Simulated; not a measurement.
# Ge2Pt2Eu2, r2SCAN: a self-consistent calculation at fixed positions

Program: an electronic-structure code (development build), plane waves with its own PAW datasets. The cell is a known structure type with other elements put in, then strained and with its atoms displaced. It was generated, and needn't be a real material.

## Input

Lengths are in Å, energies in eV and positions fractional. Keys for the starting density, mixing and convergence are left out.

```yaml
crystal:
  lattice:
    - [2.321503, 4.002476, 0.034337]
    - [-2.249427, 3.960863, 0.007887]
    - [0.045818, 0.042229, 7.927097]
  atoms:
    - { symbol: Ge, position: [0.337311, 0.323457, 0.453822] }
    - { symbol: Ge, position: [0.672985, 0.661317, 0.951204] }
    - { symbol: Pt, position: [0.32771, 0.34619, 0.000769] }
    - { symbol: Pt, position: [0.662796, 0.665641, 0.499632] }
    - { symbol: Eu, position: [0.004996, 0.996414, 0.250733] }
    - { symbol: Eu, position: [0.998686, 0.992808, 0.75445] }
kpoints:
  mp_grid: { grid: [5, 5, 3], shift: [0.0, 0.0, 0.0] }
magnetization:
  spin_polarized: false
scf:
  occupations: { method: fermi_dirac }
hamiltonian:
  pseudopotentials: { kind: paw }
  xc: r2scan
basis:
  ecutwfc: 500
```

## Result

- Free energy: -51230.4145 eV per cell, -8538.4024 eV per atom (its zero depends on the PAW datasets)
- Energy extrapolated to zero smearing: -51230.2659 eV per cell
- Valence electrons: 98
- k-points at the start of the run: 38
- Spin: not polarised

Electrons near each atom are the smooth valence density's integral over a sphere (radii in Å: Ge 1.40, Pt 1.40, Eu 1.40). The spheres may overlap, only waves up to 11 Å⁻¹ are summed, and the values aren't ionic charges.

| Atom | Electrons |
|---|---|
| Ge 1 | 12.87 |
| Ge 2 | 12.88 |
| Pt 3 | 16.94 |
| Pt 4 | 16.93 |
| Eu 5 | 14.62 |
| Eu 6 | 14.62 |

Long-wave Fourier components of the smooth valence density, as its integral over the cell times exp(-iG·r), in electrons:

| h k l | d, Å | Re | Im |
|---|---|---|---|
| 0 0 1 | 7.926 | 0.29 | 0.08 |
| 1 0 0 | 3.995 | -0.68 | -0.32 |
| 1 1 0 | 3.981 | -0.49 | 0.44 |
| 0 0 2 | 3.963 | 21.6 | 13.2 |
| 0 1 0 | 3.933 | -1.72 | 0.83 |
| 1 0 1 | 3.590 | -4.40 | -4.13 |
| 1 1 1 | 3.573 | 5.40 | 4.98 |
| 1 0 -1 | 3.546 | 7.39 | -4.31 |
| 1 1 -1 | 3.543 | -3.96 | 4.88 |
| 0 1 -1 | 3.530 | 4.34 | -3.14 |
| 0 1 1 | 3.517 | -7.03 | -3.72 |
| 1 0 2 | 2.835 | -36.4 | -4.56 |
| 1 1 2 | 2.824 | -35.2 | -5.12 |
| 0 1 -2 | 2.798 | -36.1 | 3.77 |

This state isn't known to be the ground state.
